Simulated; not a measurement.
# Zn2K2Bi2Ag6Sb2, r2SCAN: a self-consistent calculation at fixed positions

Program: an electronic-structure code (development build), plane waves with its own PAW datasets. The cell is a stack of two films. It was generated, and needn't be a real material.

## Input

Lengths are in Å, energies in eV and positions fractional. Keys for the starting density, mixing and convergence are left out.

```yaml
crystal:
  lattice:
    - [4.775286, 0.047693, 0.00369]
    - [0.049611, 5.327686, 0.001243]
    - [0.011225, 0.003635, 14.381226]
  atoms:
    - { symbol: Zn, position: [0.704848, 0.378467, 0.064125] }
    - { symbol: Zn, position: [0.16952, 0.904863, 0.048348] }
    - { symbol: K, position: [0.244309, 0.404877, 0.407793] }
    - { symbol: K, position: [0.721892, 0.934029, 0.251433] }
    - { symbol: Bi, position: [0.216463, 0.42896, 0.189219] }
    - { symbol: Bi, position: [0.748357, 0.904455, 0.481842] }
    - { symbol: Ag, position: [0.802228, 0.420002, 0.599992] }
    - { symbol: Ag, position: [0.781886, 0.339552, 0.800026] }
    - { symbol: Ag, position: [0.256324, 0.694954, 0.817755] }
    - { symbol: Ag, position: [0.302915, 0.686024, 0.573912] }
    - { symbol: Sb, position: [0.72458, 0.827634, 0.934981] }
    - { symbol: Sb, position: [0.226057, 0.202531, 0.685534] }
    - { symbol: Ag, position: [0.297612, 0.234825, 0.8989] }
    - { symbol: Ag, position: [0.725441, 0.86765, 0.699356] }
kpoints:
  mp_grid: { grid: [4, 4, 2], shift: [0.0, 0.5, 0.0] }
magnetization:
  spin_polarized: false
scf:
  occupations: { method: fermi_dirac }
  lower_state_search: "off"
hamiltonian:
  pseudopotentials: { kind: paw }
  xc: r2scan
basis:
  ecutwfc: 500
```

## Result

- Free energy: -93179.4211 eV per cell, -6655.6729 eV per atom (its zero depends on the PAW datasets)
- Energy extrapolated to zero smearing: -93179.3676 eV per cell
- Valence electrons: 216
- k-points at the start of the run: 16
- Spin: not polarised

Electrons near each atom are the smooth valence density's integral over a sphere (radii in Å: Zn 1.40, K 1.40, Bi 1.40, Ag 1.40, Sb 1.40). The spheres may overlap, only waves up to 11 Å⁻¹ are summed, and the values aren't ionic charges.

| Atom | Electrons |
|---|---|
| Zn 1 | 10.89 |
| Zn 2 | 10.94 |
| K 3 | 7.89 |
| K 4 | 7.84 |
| Bi 5 | 12.87 |
| Bi 6 | 12.89 |
| Ag 7 | 18.13 |
| Ag 8 | 18.05 |
| Ag 9 | 17.99 |
| Ag 10 | 18.09 |
| Sb 11 | 13.04 |
| Sb 12 | 13.10 |
| Ag 13 | 18.02 |
| Ag 14 | 18.01 |

Long-wave Fourier components of the smooth valence density, as its integral over the cell times exp(-iG·r), in electrons:

| h k l | d, Å | Re | Im |
|---|---|---|---|
| 0 0 1 | 14.381 | 4.23 | 65.2 |
| 0 0 2 | 7.191 | -3.26 | -14.1 |
| 0 1 0 | 5.327 | -12.5 | 2.81 |
| 0 1 1 | 4.996 | 3.68 | -15.3 |
| 0 1 -1 | 4.995 | 9.07 | -11.8 |
| 0 0 3 | 4.794 | -13.4 | 13.2 |
| 1 0 0 | 4.775 | -1.38 | 1.19 |
| 1 0 1 | 4.534 | -8.37 | -14.0 |
| 1 0 -1 | 4.529 | 5.75 | -8.92 |
| 0 1 2 | 4.281 | 9.33 | 22.9 |
| 0 1 -2 | 4.279 | 0.82 | 2.83 |
| 1 0 2 | 3.980 | 6.02 | -6.01 |
| 1 0 -2 | 3.975 | -13.4 | 7.28 |
| 0 0 4 | 3.595 | -7.99 | -7.66 |

This state isn't known to be the ground state.
